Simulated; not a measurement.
# H2SrGeO3, PBEsol: a self-consistent calculation at fixed positions

Program: an electronic-structure code (development build), plane waves with its own PAW datasets. The cell is a stack of two films. It was generated, and needn't be a real material.

## Input

Lengths are in Å, energies in eV and positions fractional. Keys for the starting density, mixing and convergence are left out.

```yaml
crystal:
  lattice:
    - [3.003976, -0.012338, 0.029579]
    - [0.526859, 2.816641, -0.001398]
    - [0.087677, -0.020866, 8.93349]
  atoms:
    - { symbol: H, position: [0.549744, 0.268879, 0.043034] }
    - { symbol: H, position: [0.889727, 0.590717, 0.137173] }
    - { symbol: Sr, position: [0.203618, 0.898271, 0.779094] }
    - { symbol: Ge, position: [0.695633, 0.393438, 0.405139] }
    - { symbol: O, position: [0.708905, 0.882168, 0.41207] }
    - { symbol: O, position: [0.705408, 0.375023, 0.778209] }
    - { symbol: O, position: [0.204096, 0.371587, 0.408261] }
kpoints:
  mp_grid: { grid: [6, 6, 2], shift: [0.0, 0.0, 0.0] }
magnetization:
  spin_polarized: false
scf:
  occupations: { method: fermi_dirac }
  lower_state_search: "off"
hamiltonian:
  pseudopotentials: { kind: paw }
  xc: pbesol
basis:
  ecutwfc: 420
```

## Result

- Free energy: -9440.3244 eV per cell, -1348.6178 eV per atom (its zero depends on the PAW datasets)
- Energy extrapolated to zero smearing: -9440.2889 eV per cell
- Valence electrons: 44
- k-points at the start of the run: 40
- Spin: not polarised

Electrons near each atom are the smooth valence density's integral over a sphere (radii in Å: H 0.66, Sr 1.40, Ge 1.40, O 0.95). The spheres may overlap, only waves up to 11 Å⁻¹ are summed, and the values aren't ionic charges.

| Atom | Electrons |
|---|---|
| H 1 | 0.46 |
| H 2 | 0.46 |
| Sr 3 | 9.29 |
| Ge 4 | 20.24 |
| O 5 | 6.70 |
| O 6 | 5.97 |
| O 7 | 6.47 |

Long-wave Fourier components of the smooth valence density, as its integral over the cell times exp(-iG·r), in electrons:

| h k l | d, Å | Re | Im |
|---|---|---|---|
| 0 0 1 | 8.932 | -16.5 | -0.06 |
| 0 0 2 | 4.466 | -2.09 | 23.2 |
| 0 0 3 | 2.977 | -1.78 | -27.3 |
| 1 0 0 | 2.955 | -3.06 | 9.39 |
| 1 0 1 | 2.822 | 7.24 | -5.35 |
| 0 1 0 | 2.819 | -7.17 | -6.66 |
| 1 0 -1 | 2.788 | -2.77 | -8.23 |
| 0 1 -1 | 2.692 | 7.89 | -0.24 |
| 0 1 1 | 2.684 | 2.60 | 8.76 |
| 1 0 2 | 2.487 | -8.56 | 0.27 |
| 1 0 -2 | 2.442 | 5.64 | 5.51 |
| 0 1 -2 | 2.389 | -7.42 | 3.83 |
| 0 1 2 | 2.379 | 2.96 | -7.13 |
| 1 1 0 | 2.252 | 5.75 | -3.84 |

This state isn't known to be the ground state.
